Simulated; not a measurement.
# ErP3, a composed functional: a self-consistent calculation at fixed positions

Program: an electronic-structure code (development build), plane waves with its own PAW datasets. The system is an isolated atom, molecule or cluster in a periodic box.

## Input

Lengths are in Å, energies in eV and positions fractional. Keys for the starting density, mixing and convergence are left out.

```yaml
crystal:
  lattice:
    - [11.539931, 0.0, 0.0]
    - [0.0, 11.022219, 0.0]
    - [0.0, 0.0, 10.704969]
  atoms:
    - { symbol: Er, position: [0.462606137, 0.415244006, 0.373697451], spin: 3 }
    - { symbol: P, position: [0.439856592, 0.362941407, 0.626302549] }
    - { symbol: P, position: [0.346658887, 0.637058593, 0.463661236] }
    - { symbol: P, position: [0.653341113, 0.536409887, 0.452947921] }
kpoints:
  mp_grid: { grid: [1, 1, 1], shift: [0.0, 0.0, 0.0] }
magnetization:
  spin_polarized: true
scf:
  occupations: { method: fermi_dirac }
hamiltonian:
  pseudopotentials: { kind: paw }
  xc: { exchange: r2scan, correlation: pbe }
total_charge: 1
basis:
  ecutwfc: 500
```

## Result

- Free energy: -14362.6416 eV per cell, -3590.6604 eV per atom (its zero depends on the PAW datasets)
- Energy extrapolated to zero smearing: -14362.6003 eV per cell
- Valence electrons: 36
- k-points at the start of the run: 1
- Spin: collinear
- Total spin moment of the cell: about 3.8 μB

Electrons near each atom are the smooth valence density's integral over a sphere (radii in Å: Er 1.40, P 1.39). The spheres may overlap, only waves up to 11 Å⁻¹ are summed, and the values aren't ionic charges. The spin moments are the program's own, from other spheres that don't overlap.

| Atom | Electrons | Spin moment, μB |
|---|---|---|
| Er 1 | 19.73 | 2.90 |
| P 2 | 3.88 | -0.96 |
| P 3 | 3.76 | 1.64 |
| P 4 | 3.89 | 0.05 |

Long-wave Fourier components of the smooth valence density, as its integral over the cell times exp(-iG·r), in electrons:

| h k l | d, Å | Re | Im |
|---|---|---|---|
| 1 0 0 | 11.540 | -29.5 | -6.32 |
| 0 1 0 | 11.022 | -28.2 | -9.30 |
| 0 0 1 | 10.705 | -26.5 | -13.4 |
| 1 1 0 | 7.971 | 21.6 | 14.2 |
| 1 -1 0 | 7.971 | 25.1 | -6.54 |
| 1 0 1 | 7.848 | 19.3 | 16.3 |
| 1 0 -1 | 7.848 | 23.0 | -7.68 |
| 0 1 1 | 7.679 | 17.1 | 17.3 |
| 0 1 -1 | 7.679 | 24.3 | -6.51 |
| 1 1 1 | 6.393 | -10.3 | -19.2 |
| 1 1 -1 | 6.393 | -21.5 | 1.33 |
| 1 -1 1 | 6.393 | -20.0 | -6.97 |
| 1 -1 -1 | 6.393 | -15.0 | 15.2 |
| 2 0 0 | 5.770 | 17.0 | 10.9 |

This state isn't known to be the ground state.
